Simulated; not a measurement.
# Sb4Yb3KPd4, PBE: a self-consistent calculation at fixed positions

Program: an electronic-structure code (development build), plane waves with its own PAW datasets. The cell is a crystal's, with a point defect. It was generated, and needn't be a real material.

## Input

Lengths are in Å, energies in eV and positions fractional. Keys for the starting density, mixing and convergence are left out.

```yaml
crystal:
  lattice:
    - [7.281889, 0.032813, 0.38921]
    - [0.020725, 4.865067, 0.101651]
    - [0.421286, 0.174202, 8.08318]
  atoms:
    - { symbol: Sb, position: [0.29714, 0.225588, 0.407344] }
    - { symbol: Sb, position: [0.199533, 0.740234, 0.914162] }
    - { symbol: Sb, position: [0.792059, 0.247818, 0.08449] }
    - { symbol: Sb, position: [0.703508, 0.755041, 0.58853] }
    - { symbol: Yb, position: [0.004272, 0.246901, 0.70784] }
    - { symbol: Yb, position: [0.52028, 0.744228, 0.20221] }
    - { symbol: Yb, position: [0.516144, 0.242877, 0.784735] }
    - { symbol: K, position: [0.985436, 0.737511, 0.296226] }
    - { symbol: Pd, position: [0.179809, 0.244536, 0.067672] }
    - { symbol: Pd, position: [0.317261, 0.739864, 0.578631] }
    - { symbol: Pd, position: [0.698072, 0.243583, 0.406791] }
    - { symbol: Pd, position: [0.812534, 0.775186, 0.919082] }
kpoints:
  mp_grid: { grid: [3, 4, 3], shift: [0.5, 0.0, 0.0] }
magnetization:
  spin_polarized: false
scf:
  occupations: { method: fermi_dirac }
  lower_state_search: "off"
hamiltonian:
  pseudopotentials: { kind: paw }
  xc: pbe
basis:
  ecutwfc: 420
```

## Result

- Free energy: -96760.7974 eV per cell, -8063.3998 eV per atom (its zero depends on the PAW datasets)
- Energy extrapolated to zero smearing: -96760.5631 eV per cell
- Valence electrons: 213
- k-points at the start of the run: 19
- Spin: not polarised

Electrons near each atom are the smooth valence density's integral over a sphere (radii in Å: Sb 1.40, Yb 1.40, K 1.40, Pd 1.40). The spheres may overlap, only waves up to 11 Å⁻¹ are summed, and the values aren't ionic charges.

| Atom | Electrons |
|---|---|
| Sb 1 | 13.15 |
| Sb 2 | 13.17 |
| Sb 3 | 13.23 |
| Sb 4 | 13.19 |
| Yb 5 | 21.99 |
| Yb 6 | 21.98 |
| Yb 7 | 21.98 |
| K 8 | 7.98 |
| Pd 9 | 17.26 |
| Pd 10 | 17.25 |
| Pd 11 | 17.29 |
| Pd 12 | 17.30 |

Long-wave Fourier components of the smooth valence density, as its integral over the cell times exp(-iG·r), in electrons:

| h k l | d, Å | Re | Im |
|---|---|---|---|
| 0 0 1 | 8.044 | 4.96 | 14.0 |
| 1 0 0 | 7.252 | -12.7 | 6.31 |
| 1 0 1 | 5.692 | 18.6 | 14.3 |
| 1 0 -1 | 5.125 | 11.9 | -11.7 |
| 0 1 0 | 4.862 | 4.22 | -13.4 |
| 0 1 1 | 4.240 | 11.6 | 4.38 |
| 0 1 -1 | 4.086 | -10.5 | 1.70 |
| 1 1 0 | 4.048 | -0.70 | -11.6 |
| 1 -1 0 | 4.028 | 1.13 | 16.5 |
| 0 0 2 | 4.022 | -4.97 | -5.86 |
| 1 1 1 | 3.760 | -22.5 | 6.56 |
| 1 0 2 | 3.685 | 6.55 | -8.52 |
| 1 -1 1 | 3.636 | 19.2 | -2.69 |
| 2 0 0 | 3.626 | -12.2 | -8.00 |

This state isn't known to be the ground state.
